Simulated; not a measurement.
# KGdS2, PBE: a self-consistent calculation at fixed positions

Program: an electronic-structure code (development build), plane waves with its own PAW datasets. The cell matches entry 4004087 of the Crystallography Open Database, at 1.005 times its volume per atom.

## Input

Lengths are in Å, energies in eV and positions fractional. Keys for the starting density, mixing and convergence are left out.

```yaml
crystal:
  lattice:
    - [2.04184, 3.536561, 0.0]
    - [-2.04184, 3.536561, 0.0]
    - [0.0, -2.357707, 7.317424]
  atoms:
    - { symbol: K, position: [0.0, 0.0, 0.0] }
    - { symbol: Gd, position: [0.5, 0.5, 0.5] }
    - { symbol: S, position: [0.2416, 0.2416, 0.7248] }
    - { symbol: S, position: [0.7584, 0.7584, 0.2752] }
kpoints:
  mp_grid: { grid: [5, 5, 3], shift: [0.0, 0.0, 0.5] }
magnetization:
  spin_polarized: false
scf:
  occupations: { method: fermi_dirac }
  lower_state_search: "off"
hamiltonian:
  pseudopotentials: { kind: paw }
  xc: pbe
basis:
  ecutwfc: 420
```

## Result

- Free energy: -12674.0473 eV per cell, -3168.5118 eV per atom (its zero depends on the PAW datasets)
- Energy extrapolated to zero smearing: -12673.6225 eV per cell
- Valence electrons: 39
- k-points at the start of the run: 24
- Spin: not polarised

Electrons near each atom are the smooth valence density's integral over a sphere (radii in Å: K 1.40, Gd 1.40, S 1.32). The spheres may overlap, only waves up to 11 Å⁻¹ are summed, and the values aren't ionic charges.

| Atom | Electrons |
|---|---|
| K 1 | 7.88 |
| Gd 2 | 15.72 |
| S 3 | 5.32 |
| S 4 | 5.32 |

Long-wave Fourier components of the smooth valence density, as its integral over the cell times exp(-iG·r), in electrons:

| h k l | d, Å | Re | Im |
|---|---|---|---|
| 0 0 1 | 7.317 | -9.78 | 0.00 |
| 0 0 2 | 3.659 | 11.2 | 0.00 |
| 0 1 0 | 3.491 | -5.64 | 0.00 |
| 1 1 -1 | 3.491 | -5.64 | 0.00 |
| 1 0 0 | 3.491 | -5.64 | 0.00 |
| 0 1 -1 | 3.366 | 10.7 | 0.00 |
| 1 1 0 | 3.366 | 10.7 | 0.00 |
| 1 0 -1 | 3.366 | 10.7 | 0.00 |
| 1 1 -2 | 2.973 | 20.6 | 0.00 |
| 0 1 1 | 2.973 | 20.6 | 0.00 |
| 1 0 1 | 2.973 | 20.6 | 0.00 |
| 0 1 -2 | 2.754 | -3.87 | 0.00 |
| 1 1 1 | 2.754 | -3.87 | 0.00 |
| 1 0 -2 | 2.754 | -3.87 | 0.00 |

This state isn't known to be the ground state.
